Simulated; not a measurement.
# Cd6Tm2P6, r2SCAN: a self-consistent calculation at fixed positions

Program: an electronic-structure code (development build), plane waves with its own PAW datasets. The cell is a known structure type with other elements put in, then strained and with its atoms displaced. It was generated, and needn't be a real material.

## Input

Lengths are in Å, energies in eV and positions fractional. Keys for the starting density, mixing and convergence are left out.

```yaml
crystal:
  lattice:
    - [4.348181, -0.016295, 0.040819]
    - [-2.188203, 3.881104, -0.102881]
    - [0.199999, -0.46659, 20.957029]
  atoms:
    - { symbol: Cd, position: [0.337626, 0.66817, 0.126487] }
    - { symbol: Cd, position: [0.682067, 0.336949, 0.627908] }
    - { symbol: Cd, position: [0.328924, 0.664615, 0.370786] }
    - { symbol: Cd, position: [0.683734, 0.320804, 0.871918] }
    - { symbol: Tm, position: [0.015673, 0.015137, 0.002039] }
    - { symbol: Tm, position: [0.988522, 0.974904, 0.500677] }
    - { symbol: P, position: [0.340186, 0.670939, 0.576761] }
    - { symbol: P, position: [0.660867, 0.334863, 0.077388] }
    - { symbol: P, position: [0.346356, 0.680375, 0.922426] }
    - { symbol: P, position: [0.670112, 0.346386, 0.423931] }
    - { symbol: Cd, position: [0.330323, 0.678772, 0.750955] }
    - { symbol: Cd, position: [0.66085, 0.316122, 0.248082] }
    - { symbol: P, position: [0.333643, 0.660014, 0.250502] }
    - { symbol: P, position: [0.669664, 0.333299, 0.751785] }
kpoints:
  mp_grid: { grid: [5, 5, 1], shift: [0.0, 0.5, 0.5] }
magnetization:
  spin_polarized: false
scf:
  occupations: { method: fermi_dirac, width: 0.1375 }
  lower_state_search: standard
hamiltonian:
  pseudopotentials: { kind: paw }
  xc: r2scan
basis:
  ecutwfc: 500
```

## Result

- Free energy: -80015.1939 eV per cell, -5715.3710 eV per atom (its zero depends on the PAW datasets)
- Energy extrapolated to zero smearing: -80014.6454 eV per cell
- Valence electrons: 196
- k-points at the start of the run: 13
- Spin: not polarised

Electrons near each atom are the smooth valence density's integral over a sphere (radii in Å: Cd 1.40, Tm 1.40, P 1.39). The spheres may overlap, only waves up to 11 Å⁻¹ are summed, and the values aren't ionic charges.

| Atom | Electrons |
|---|---|
| Cd 1 | 18.69 |
| Cd 2 | 18.67 |
| Cd 3 | 18.68 |
| Cd 4 | 18.70 |
| Tm 5 | 20.71 |
| Tm 6 | 20.72 |
| P 7 | 4.39 |
| P 8 | 4.41 |
| P 9 | 4.38 |
| P 10 | 4.37 |
| Cd 11 | 18.76 |
| Cd 12 | 18.75 |
| P 13 | 4.60 |
| P 14 | 4.61 |

Long-wave Fourier components of the smooth valence density, as its integral over the cell times exp(-iG·r), in electrons:

| h k l | d, Å | Re | Im |
|---|---|---|---|
| 0 0 1 | 20.940 | 0.59 | -0.14 |
| 0 0 2 | 10.470 | 4.06 | -0.88 |
| 0 0 3 | 6.980 | -0.69 | -0.60 |
| 0 0 4 | 5.235 | 7.30 | -2.37 |
| 0 0 5 | 4.188 | 0.42 | -0.95 |
| 0 1 0 | 3.870 | -16.3 | 0.73 |
| 0 1 -1 | 3.836 | -9.51 | -5.17 |
| 1 -1 0 | 3.801 | -24.1 | 0.43 |
| 1 0 0 | 3.780 | -16.7 | 0.73 |
| 0 1 1 | 3.776 | 12.2 | -4.53 |
| 1 -1 1 | 3.765 | 10.7 | -0.71 |
| 1 0 -1 | 3.723 | 12.3 | -5.21 |
| 1 0 1 | 3.716 | -14.1 | -0.29 |
| 1 -1 -1 | 3.716 | -12.5 | 5.45 |

This state isn't known to be the ground state.
